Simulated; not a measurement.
# ThAu2In, r2SCAN: a self-consistent calculation at fixed positions

Program: an electronic-structure code (development build), plane waves with its own PAW datasets. The cell is disordered. It was generated, and needn't be a real material.

## Input

Lengths are in Å, energies in eV and positions fractional. Keys for the starting density, mixing and convergence are left out.

```yaml
crystal:
  lattice:
    - [4.07158, 0.125047, 0.119452]
    - [0.500408, 5.040405, 0.066345]
    - [0.225876, -0.80304, 4.735824]
  atoms:
    - { symbol: Th, position: [0.336648, 0.085992, 0.111634] }
    - { symbol: Au, position: [0.845396, 0.967735, 0.581524] }
    - { symbol: Au, position: [0.408981, 0.623112, 0.485056] }
    - { symbol: In, position: [0.781042, 0.523446, 0.979127] }
kpoints:
  mp_grid: { grid: [5, 4, 4], shift: [0.0, 0.5, 0.5] }
magnetization:
  spin_polarized: false
scf:
  occupations: { method: fermi_dirac, width: 0.0387 }
  lower_state_search: "off"
hamiltonian:
  pseudopotentials: { kind: paw }
  xc: r2scan
basis:
  ecutwfc: 500
```

## Result

- Free energy: -45184.3945 eV per cell, -11296.0986 eV per atom (its zero depends on the PAW datasets)
- Energy extrapolated to zero smearing: -45184.3855 eV per cell
- Valence electrons: 63
- k-points at the start of the run: 40
- Spin: not polarised

Electrons near each atom are the smooth valence density's integral over a sphere (radii in Å: Th 1.40, Au 1.40, In 1.40). The spheres may overlap, only waves up to 11 Å⁻¹ are summed, and the values aren't ionic charges.

| Atom | Electrons |
|---|---|
| Th 1 | 8.48 |
| Au 2 | 17.98 |
| Au 3 | 17.99 |
| In 4 | 11.58 |

Long-wave Fourier components of the smooth valence density, as its integral over the cell times exp(-iG·r), in electrons:

| h k l | d, Å | Re | Im |
|---|---|---|---|
| 0 1 0 | 4.959 | 0.34 | 11.8 |
| 0 0 1 | 4.735 | -13.3 | 2.79 |
| 1 0 0 | 4.024 | -5.28 | 8.16 |
| 0 1 -1 | 3.735 | -4.73 | -16.3 |
| 1 1 0 | 3.367 | 10.8 | -0.67 |
| 1 0 1 | 3.215 | -4.91 | 8.84 |
| 0 1 1 | 3.180 | -8.71 | -7.75 |
| 1 0 -1 | 2.936 | 12.2 | -2.70 |
| 1 -1 0 | 2.928 | 10.4 | 8.35 |
| 1 1 -1 | 2.786 | -13.6 | -16.9 |
| 1 1 1 | 2.704 | -23.2 | -11.5 |
| 1 -1 1 | 2.691 | -12.9 | -22.1 |
| 0 2 0 | 2.479 | 16.1 | -9.75 |
| 0 0 2 | 2.368 | 19.7 | -6.52 |

This state isn't known to be the ground state.
